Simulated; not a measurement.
# Ge2Ru2Yb, RPBE +U with spin-orbit coupling: a self-consistent calculation at fixed positions

Program: an electronic-structure code (development build), plane waves with its own PAW datasets. The cell matches entry 1538038 of the Crystallography Open Database, at 0.979 times its volume per atom.

## Input

Lengths are in Å, energies in eV and positions fractional. Keys for the starting density, mixing and convergence are left out.

```yaml
crystal:
  lattice:
    - [0.0, 4.173669, 0.0]
    - [4.173669, 0.0, 0.0]
    - [2.086834, 2.086834, -4.847434]
  atoms:
    - { symbol: Ge, position: [0.375, 0.375, 0.25] }
    - { symbol: Ge, position: [0.625, 0.625, 0.75] }
    - { symbol: Ru, position: [0.75, 0.25, 0.5] }
    - { symbol: Ru, position: [0.25, 0.75, 0.5] }
    - { symbol: Yb, position: [0.0, 0.0, 0.0] }
kpoints:
  mp_grid: { grid: [5, 5, 4], shift: [0.0, 0.0, 0.0] }
magnetization:
  noncollinear: true
  spin_orbit: true
scf:
  occupations: { method: fermi_dirac }
hamiltonian:
  pseudopotentials: { kind: paw_fr }
  xc: rpbe
  hubbard:
    projectors: all-electron-ortho-atomic
    sites: [{ species: Ru, l: d, u: 3.95, j: 0.33 }]
basis:
  ecutwfc: 420
```

## Result

- Free energy: -34195.7193 eV per cell, -6839.1439 eV per atom (its zero depends on the PAW datasets)
- Energy extrapolated to zero smearing: -34195.6110 eV per cell
- Valence electrons: 84
- k-points at the start of the run: 33
- Spin: spinor wavefunctions, with every site's spin moment under 0.01 μB

Electrons near each atom are the smooth valence density's integral over a sphere (radii in Å: Ge 1.40, Ru 1.40, Yb 1.40). The spheres may overlap, only waves up to 11 Å⁻¹ are summed, and the values aren't ionic charges.

| Atom | Electrons |
|---|---|
| Ge 1 | 13.61 |
| Ge 2 | 13.61 |
| Ru 3 | 15.57 |
| Ru 4 | 15.57 |
| Yb 5 | 21.98 |

Eigenvalues of the Hubbard occupation matrices (spin and orbital together):

- Ru 3 4d: 0.66 0.66 0.76 0.76 0.77 0.77 0.82 0.82 0.84 0.84
- Ru 4 4d: 0.66 0.66 0.76 0.76 0.77 0.77 0.82 0.82 0.84 0.84

Long-wave Fourier components of the smooth valence density, as its integral over the cell times exp(-iG·r), in electrons:

| h k l | d, Å | Re | Im |
|---|---|---|---|
| 0 0 1 | 4.847 | -6.13 | 0.00 |
| 0 1 0 | 3.833 | 3.11 | 0.00 |
| 0 1 1 | 3.833 | 3.12 | 0.00 |
| 1 0 0 | 3.833 | 3.11 | 0.00 |
| 1 0 1 | 3.833 | 3.12 | 0.00 |
| 1 1 1 | 2.951 | 16.2 | 0.00 |
| 1 -1 0 | 2.951 | 16.2 | 0.00 |
| 0 1 2 | 2.555 | 27.1 | 0.00 |
| 0 1 -1 | 2.555 | 27.1 | 0.00 |
| 1 0 2 | 2.555 | 27.1 | 0.00 |
| 1 0 -1 | 2.555 | 27.1 | 0.00 |
| 1 1 0 | 2.521 | 30.8 | 0.00 |
| 1 1 2 | 2.521 | 30.8 | 0.00 |
| 1 -1 -1 | 2.521 | 30.8 | 0.00 |

This state isn't known to be the ground state.
